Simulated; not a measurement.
# K2Zn2As2, r2SCAN: a self-consistent calculation at fixed positions

Program: an electronic-structure code (development build), plane waves with its own PAW datasets. The cell is a known structure type with other elements put in, at an estimated volume. It was generated, and needn't be a real material.

## Input

Lengths are in Å, energies in eV and positions fractional. Keys for the starting density, mixing and convergence are left out.

```yaml
crystal:
  lattice:
    - [4.374877, 0.0, 0.0]
    - [-2.187439, 3.788759, 0.0]
    - [0.0, 0.0, 10.118108]
  atoms:
    - { symbol: K, position: [0.0, 0.0, 0.0] }
    - { symbol: K, position: [0.0, 0.0, 0.5] }
    - { symbol: Zn, position: [0.3333, 0.6667, 0.75] }
    - { symbol: Zn, position: [0.6666, 0.3333, 0.25] }
    - { symbol: As, position: [0.3333, 0.6667, 0.25] }
    - { symbol: As, position: [0.6666, 0.3333, 0.75] }
kpoints:
  mp_grid: { grid: [5, 5, 2], shift: [0.0, 0.0, 0.5] }
magnetization:
  spin_polarized: false
scf:
  occupations: { method: fermi_dirac }
  lower_state_search: "off"
hamiltonian:
  pseudopotentials: { kind: paw }
  xc: r2scan
basis:
  ecutwfc: 500
```

## Result

- Free energy: -19468.8495 eV per cell, -3244.8083 eV per atom (its zero depends on the PAW datasets)
- Energy extrapolated to zero smearing: -19468.8474 eV per cell
- Valence electrons: 72
- k-points at the start of the run: 9
- Spin: not polarised

Electrons near each atom are the smooth valence density's integral over a sphere (radii in Å: K 1.40, Zn 1.40, As 1.40). The spheres may overlap, only waves up to 11 Å⁻¹ are summed, and the values aren't ionic charges.

| Atom | Electrons |
|---|---|
| K 1 | 7.84 |
| K 2 | 7.84 |
| Zn 3 | 11.17 |
| Zn 4 | 11.17 |
| As 5 | 14.08 |
| As 6 | 14.08 |

Long-wave Fourier components of the smooth valence density, as its integral over the cell times exp(-iG·r), in electrons:

| h k l | d, Å | Re | Im |
|---|---|---|---|
| 0 0 2 | 5.059 | -32.7 | 0.00 |
| 0 1 0 | 3.789 | -8.95 | 0.00 |
| 1 -1 0 | 3.789 | -8.96 | -0.01 |
| 1 0 0 | 3.789 | -8.96 | -0.01 |
| 0 1 1 | 3.548 | 3.63 | 0.00 |
| 0 1 -1 | 3.548 | -3.63 | 0.00 |
| 1 -1 1 | 3.548 | 3.63 | 0.00 |
| 1 -1 -1 | 3.548 | -3.63 | 0.00 |
| 1 0 1 | 3.548 | -3.63 | 0.00 |
| 1 0 -1 | 3.548 | 3.63 | 0.00 |
| 0 1 2 | 3.033 | 28.8 | 0.00 |
| 0 1 -2 | 3.033 | 28.8 | 0.00 |
| 1 0 2 | 3.033 | 28.8 | 0.01 |
| 1 0 -2 | 3.033 | 28.8 | 0.01 |

This state isn't known to be the ground state.
